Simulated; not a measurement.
# K3TeBe6, PBE: a self-consistent calculation at fixed positions

Program: an electronic-structure code (development build), plane waves with its own PAW datasets. The cell is a known structure type with other elements put in, at an estimated volume. It was generated, and needn't be a real material.

## Input

Lengths are in Å, energies in eV and positions fractional. Keys for the starting density, mixing and convergence are left out.

```yaml
crystal:
  lattice:
    - [0.0, 4.343012, 4.343012]
    - [4.343012, 0.0, 4.343012]
    - [4.343012, 4.343012, 0.0]
  atoms:
    - { symbol: K, position: [0.25, 0.25, 0.25] }
    - { symbol: K, position: [0.75, 0.75, 0.75] }
    - { symbol: K, position: [0.0, 0.0, 0.0] }
    - { symbol: Te, position: [0.5, 0.5, 0.5] }
    - { symbol: Be, position: [0.7098, 0.2902, 0.2902] }
    - { symbol: Be, position: [0.2902, 0.7098, 0.2902] }
    - { symbol: Be, position: [0.2902, 0.7098, 0.7098] }
    - { symbol: Be, position: [0.7098, 0.2902, 0.7098] }
    - { symbol: Be, position: [0.2902, 0.2902, 0.7098] }
    - { symbol: Be, position: [0.7098, 0.7098, 0.2902] }
kpoints:
  mp_grid: { grid: [4, 4, 4], shift: [0.0, 0.0, 0.0] }
magnetization:
  spin_polarized: false
scf:
  occupations: { method: fermi_dirac }
  lower_state_search: "off"
hamiltonian:
  pseudopotentials: { kind: paw }
  xc: pbe
basis:
  ecutwfc: 420
```

## Result

- Free energy: -12118.9881 eV per cell, -1211.8988 eV per atom (its zero depends on the PAW datasets)
- Energy extrapolated to zero smearing: -12118.8569 eV per cell
- Valence electrons: 55
- k-points at the start of the run: 8
- Spin: not polarised

Electrons near each atom are the smooth valence density's integral over a sphere (radii in Å: K 1.40, Te 1.40, Be 1.31). The spheres may overlap, only waves up to 11 Å⁻¹ are summed, and the values aren't ionic charges.

| Atom | Electrons |
|---|---|
| K 1 | 7.99 |
| K 2 | 7.99 |
| K 3 | 8.19 |
| Te 4 | 15.89 |
| Be 5 | 2.62 |
| Be 6 | 2.62 |
| Be 7 | 2.62 |
| Be 8 | 2.62 |
| Be 9 | 2.62 |
| Be 10 | 2.62 |

Long-wave Fourier components of the smooth valence density, as its integral over the cell times exp(-iG·r), in electrons:

| h k l | d, Å | Re | Im |
|---|---|---|---|
| 0 0 1 | 5.015 | -7.83 | 0.00 |
| 0 1 0 | 5.015 | -7.83 | 0.00 |
| 1 0 0 | 5.015 | -7.83 | 0.00 |
| 1 1 1 | 5.015 | -7.83 | 0.00 |
| 0 1 1 | 4.343 | 7.85 | 0.00 |
| 1 0 1 | 4.343 | 7.85 | 0.00 |
| 1 1 0 | 4.343 | 7.85 | 0.00 |
| 1 2 1 | 3.071 | 24.1 | 0.00 |
| 2 1 1 | 3.071 | 24.1 | 0.00 |
| 0 1 -1 | 3.071 | 24.1 | 0.00 |
| 1 0 -1 | 3.071 | 24.1 | 0.00 |
| 1 1 2 | 3.071 | 24.1 | 0.00 |
| 1 -1 0 | 3.071 | 24.1 | 0.00 |
| 0 1 2 | 2.619 | -3.69 | 0.00 |

This state isn't known to be the ground state.
